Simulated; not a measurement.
# Ag6Ca5As6, a composed functional: a self-consistent calculation at fixed positions

Program: an electronic-structure code (development build), plane waves with its own PAW datasets. The cell is a crystal's, with a point defect. It was generated, and needn't be a real material.

## Input

Lengths are in Å, energies in eV and positions fractional. Keys for the starting density, mixing and convergence are left out.

```yaml
crystal:
  lattice:
    - [7.489211, 0.012257, -0.001087]
    - [-3.733991, 6.31231, -0.015855]
    - [-0.001289, -0.022448, 8.755731]
  atoms:
    - { symbol: Ag, position: [0.256493, 0.002515, 0.979606] }
    - { symbol: Ag, position: [0.269079, 0.013733, 0.497964] }
    - { symbol: Ag, position: [0.756356, 0.747522, 0.007462] }
    - { symbol: Ag, position: [0.755989, 0.761063, 0.497502] }
    - { symbol: Ag, position: [0.019163, 0.255243, 0.002737] }
    - { symbol: Ag, position: [0.983888, 0.256992, 0.490097] }
    - { symbol: Ca, position: [0.58241, 0.99731, 0.747854] }
    - { symbol: Ca, position: [0.418518, 0.403752, 0.255627] }
    - { symbol: Ca, position: [0.415439, 0.405534, 0.755933] }
    - { symbol: Ca, position: [0.99943, 0.597366, 0.245617] }
    - { symbol: Ca, position: [0.019581, 0.597279, 0.74989] }
    - { symbol: As, position: [0.334343, 0.669204, 0.000372] }
    - { symbol: As, position: [0.335018, 0.656452, 0.499116] }
    - { symbol: As, position: [0.675519, 0.342932, 0.998265] }
    - { symbol: As, position: [0.673236, 0.351162, 0.50047] }
    - { symbol: As, position: [0.018391, 0.000288, 0.243128] }
    - { symbol: As, position: [0.99002, 0.99199, 0.754486] }
kpoints:
  mp_grid: { grid: [3, 3, 2], shift: [0.5, 0.0, 0.5] }
magnetization:
  spin_polarized: false
scf:
  occupations: { method: fermi_dirac }
  lower_state_search: "off"
hamiltonian:
  pseudopotentials: { kind: paw }
  xc: { exchange: r2scan, correlation: pbe }
basis:
  ecutwfc: 500
```

## Result

- Free energy: -83925.4322 eV per cell, -4936.7901 eV per atom (its zero depends on the PAW datasets)
- Energy extrapolated to zero smearing: -83925.3088 eV per cell
- Valence electrons: 254
- k-points at the start of the run: 9
- Spin: not polarised

Electrons near each atom are the smooth valence density's integral over a sphere (radii in Å: Ag 1.40, Ca 1.40, As 1.40). The spheres may overlap, only waves up to 11 Å⁻¹ are summed, and the values aren't ionic charges.

| Atom | Electrons |
|---|---|
| Ag 1 | 18.00 |
| Ag 2 | 17.96 |
| Ag 3 | 18.00 |
| Ag 4 | 17.98 |
| Ag 5 | 17.98 |
| Ag 6 | 17.97 |
| Ca 7 | 8.37 |
| Ca 8 | 8.37 |
| Ca 9 | 8.38 |
| Ca 10 | 8.38 |
| Ca 11 | 8.39 |
| As 12 | 14.05 |
| As 13 | 14.04 |
| As 14 | 14.05 |
| As 15 | 14.08 |
| As 16 | 14.02 |
| As 17 | 14.04 |

Long-wave Fourier components of the smooth valence density, as its integral over the cell times exp(-iG·r), in electrons:

| h k l | d, Å | Re | Im |
|---|---|---|---|
| 0 0 1 | 8.756 | 1.03 | 8.61 |
| 1 0 0 | 6.452 | 28.4 | -5.41 |
| 1 -1 0 | 6.433 | 29.1 | -7.89 |
| 0 1 0 | 6.318 | 12.1 | 0.13 |
| 1 0 -1 | 5.201 | 5.02 | 4.38 |
| 1 -1 1 | 5.190 | -0.22 | -9.53 |
| 1 0 1 | 5.187 | 0.49 | -11.7 |
| 1 -1 -1 | 5.178 | 6.27 | 6.50 |
| 0 1 -1 | 5.136 | 1.68 | -7.96 |
| 0 1 1 | 5.111 | -0.13 | 10.8 |
| 0 0 2 | 4.378 | 81.0 | 5.11 |
| 2 -1 0 | 3.745 | 20.9 | 39.7 |
| 1 1 0 | 3.677 | 24.1 | -34.8 |
| 1 -2 0 | 3.666 | 30.1 | -35.8 |

This state isn't known to be the ground state.
